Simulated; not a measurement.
# Co5Dy, r2SCAN +U: a self-consistent calculation at fixed positions

Program: an electronic-structure code (development build), plane waves with its own PAW datasets. The cell is strained, with displaced atoms. It was generated, and needn't be a real material.

## Input

Lengths are in Å, energies in eV and positions fractional. Keys for the starting density, mixing and convergence are left out.

```yaml
crystal:
  lattice:
    - [4.888758, 0.021196, 0.068303]
    - [-2.426023, 4.207021, -0.035682]
    - [0.055889, -0.001446, 4.101984]
  atoms:
    - { symbol: Co, position: [0.510142, 0.027271, 0.508845] }
    - { symbol: Co, position: [0.48084, 0.494335, 0.459275] }
    - { symbol: Co, position: [0.976232, 0.491905, 0.517783] }
    - { symbol: Co, position: [0.339833, 0.686533, 0.001092] }
    - { symbol: Co, position: [0.683147, 0.365669, 0.017218] }
    - { symbol: Dy, position: [0.987803, 0.976581, 0.004493] }
kpoints:
  mp_grid: { grid: [4, 4, 5], shift: [0.0, 0.5, 0.5] }
magnetization:
  spin_polarized: false
scf:
  occupations: { method: fermi_dirac }
hamiltonian:
  pseudopotentials: { kind: paw }
  xc: r2scan
  hubbard:
    projectors: all-electron-ortho-atomic
    sites:
      - { species: Co, l: d, u_eff: 2.57 }
      - { species: Dy, l: f, u_eff: 6.29 }
basis:
  ecutwfc: 500
```

## Result

- Free energy: -36256.3535 eV per cell, -6042.7256 eV per atom (its zero depends on the PAW datasets)
- Energy extrapolated to zero smearing: -36256.1591 eV per cell
- Valence electrons: 105
- k-points at the start of the run: 40
- Spin: not polarised

Electrons near each atom are the smooth valence density's integral over a sphere (radii in Å: Co 1.39, Dy 1.40). The spheres may overlap, only waves up to 11 Å⁻¹ are summed, and the values aren't ionic charges.

| Atom | Electrons |
|---|---|
| Co 1 | 16.94 |
| Co 2 | 16.95 |
| Co 3 | 16.94 |
| Co 4 | 16.83 |
| Co 5 | 16.95 |
| Dy 6 | 17.99 |

Eigenvalues of the Hubbard occupation matrices (for one spin):

- Co 1 3d: 0.68 0.71 0.77 0.90 0.92
- Co 2 3d: 0.66 0.73 0.79 0.87 0.92
- Co 3 3d: 0.66 0.71 0.77 0.90 0.92
- Co 4 3d: 0.68 0.69 0.83 0.88 0.90
- Co 5 3d: 0.69 0.70 0.82 0.88 0.90
- Dy 6 4f: 0.00 0.00 0.76 1.00 1.00 1.00 1.00

Long-wave Fourier components of the smooth valence density, as its integral over the cell times exp(-iG·r), in electrons:

| h k l | d, Å | Re | Im |
|---|---|---|---|
| 1 0 0 | 4.245 | -12.8 | 3.52 |
| 0 1 0 | 4.218 | -14.7 | 1.07 |
| 1 -1 0 | 4.213 | -13.3 | -4.16 |
| 0 0 1 | 4.101 | 1.39 | -3.33 |
| 1 0 1 | 2.985 | 13.6 | 4.67 |
| 1 -1 1 | 2.975 | 12.3 | -5.43 |
| 0 1 -1 | 2.941 | 12.2 | 4.24 |
| 0 1 1 | 2.939 | 10.6 | 10.3 |
| 1 0 -1 | 2.915 | 12.2 | -3.54 |
| 1 -1 -1 | 2.904 | 13.5 | 4.56 |
| 1 1 0 | 2.446 | 21.2 | -0.76 |
| 2 -1 0 | 2.444 | 22.3 | -4.04 |
| 1 -2 0 | 2.428 | 21.1 | 0.24 |
| 2 -1 1 | 2.125 | 38.3 | 5.01 |

This state isn't known to be the ground state.
